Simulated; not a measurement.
# Sc6Au6Si6Li2S2O6F2, r2SCAN: a self-consistent calculation at fixed positions

Program: an electronic-structure code (development build), plane waves with its own PAW datasets. The cell is a stack of two films. It was generated, and needn't be a real material.

## Input

Lengths are in Å, energies in eV and positions fractional. Keys for the starting density, mixing and convergence are left out.

```yaml
crystal:
  lattice:
    - [6.264737, -0.000965, 0.063298]
    - [0.000708, -4.713428, 0.033225]
    - [0.174457, -0.124783, 17.048942]
  atoms:
    - { symbol: Sc, position: [0.316162, 0.545125, 0.039179] }
    - { symbol: Sc, position: [0.31343, 0.025125, 0.243037] }
    - { symbol: Sc, position: [0.31623, 0.53964, 0.453417] }
    - { symbol: Au, position: [0.038686, 0.550738, 0.173521] }
    - { symbol: Au, position: [0.049609, 0.066933, 0.389814] }
    - { symbol: Au, position: [0.037594, 0.527546, 0.596274] }
    - { symbol: Au, position: [0.620562, 0.54484, 0.179264] }
    - { symbol: Au, position: [0.620308, 0.03555, 0.380543] }
    - { symbol: Au, position: [0.613893, 0.540552, 0.597149] }
    - { symbol: Sc, position: [0.818561, 0.528545, 0.035913] }
    - { symbol: Sc, position: [0.82444, 0.048901, 0.246826] }
    - { symbol: Sc, position: [0.82224, 0.53994, 0.463922] }
    - { symbol: Si, position: [0.1103, 0.032115, 0.106352] }
    - { symbol: Si, position: [0.131745, 0.536755, 0.314801] }
    - { symbol: Si, position: [0.1133, 0.027291, 0.521473] }
    - { symbol: Si, position: [0.529279, 0.024541, 0.107595] }
    - { symbol: Si, position: [0.525478, 0.531978, 0.318642] }
    - { symbol: Si, position: [0.531379, 0.057223, 0.528908] }
    - { symbol: Li, position: [0.904511, 0.229913, 0.919051] }
    - { symbol: Li, position: [0.439331, 0.240653, 0.723278] }
    - { symbol: S, position: [0.935836, 0.964428, 0.755383] }
    - { symbol: S, position: [0.409164, 0.497397, 0.891937] }
    - { symbol: O, position: [0.183891, 0.020591, 0.732837] }
    - { symbol: O, position: [0.463083, 0.457772, 0.809943] }
    - { symbol: O, position: [0.194651, 0.460932, 0.913771] }
    - { symbol: O, position: [0.89458, 0.010501, 0.837781] }
    - { symbol: F, position: [0.908794, 0.650636, 0.752084] }
    - { symbol: F, position: [0.424085, 0.828485, 0.888904] }
    - { symbol: O, position: [0.751555, 0.060602, 0.701213] }
    - { symbol: O, position: [0.581581, 0.41573, 0.942922] }
kpoints:
  mp_grid: { grid: [3, 4, 1], shift: [0.5, 0.5, 0.0] }
magnetization:
  spin_polarized: false
scf:
  occupations: { method: fermi_dirac }
  lower_state_search: "off"
hamiltonian:
  pseudopotentials: { kind: paw }
  xc: r2scan
basis:
  ecutwfc: 500
```

## Result

- Free energy: -102914.1777 eV per cell, -3430.4726 eV per atom (its zero depends on the PAW datasets)
- Energy extrapolated to zero smearing: -102913.9975 eV per cell
- Valence electrons: 272
- k-points at the start of the run: 6
- Spin: not polarised

Electrons near each atom are the smooth valence density's integral over a sphere (radii in Å: Sc 1.40, Au 1.40, Si 1.40, Li 1.40, S 1.32, O 0.95, F 0.96). The spheres may overlap, only waves up to 11 Å⁻¹ are summed, and the values aren't ionic charges.

| Atom | Electrons |
|---|---|
| Sc 1 | 9.63 |
| Sc 2 | 9.61 |
| Sc 3 | 9.61 |
| Au 4 | 18.15 |
| Au 5 | 18.17 |
| Au 6 | 17.89 |
| Au 7 | 18.13 |
| Au 8 | 18.09 |
| Au 9 | 17.92 |
| Sc 10 | 9.58 |
| Sc 11 | 9.59 |
| Sc 12 | 9.58 |
| Si 13 | 3.31 |
| Si 14 | 3.49 |
| Si 15 | 3.43 |
| Si 16 | 3.29 |
| Si 17 | 3.52 |
| Si 18 | 3.20 |
| Li 19 | 3.32 |
| Li 20 | 3.31 |
| S 21 | 9.38 |
| S 22 | 10.62 |
| O 23 | 5.74 |
| O 24 | 6.00 |
| O 25 | 6.07 |
| O 26 | 6.03 |
| F 27 | 6.92 |
| F 28 | 6.86 |
| O 29 | 5.78 |
| O 30 | 6.02 |

Long-wave Fourier components of the smooth valence density, as its integral over the cell times exp(-iG·r), in electrons:

| h k l | d, Å | Re | Im |
|---|---|---|---|
| 0 0 1 | 17.045 | -20.4 | -27.0 |
| 0 0 2 | 8.523 | -6.82 | -3.86 |
| 1 0 0 | 6.264 | 8.40 | 16.5 |
| 1 0 1 | 5.918 | -9.53 | -11.0 |
| 1 0 -1 | 5.841 | -13.8 | -10.7 |
| 0 0 3 | 5.682 | -15.4 | 1.95 |
| 1 0 2 | 5.097 | 2.87 | -18.7 |
| 1 0 -2 | 4.999 | -20.4 | 3.95 |
| 0 1 0 | 4.713 | -41.6 | 7.46 |
| 0 1 1 | 4.559 | -22.2 | -5.89 |
| 0 1 -1 | 4.526 | -15.3 | 15.5 |
| 0 0 4 | 4.261 | -23.8 | 23.2 |
| 1 0 3 | 4.252 | 0.08 | -11.4 |
| 1 0 -3 | 4.166 | -3.77 | 17.5 |

This state isn't known to be the ground state.
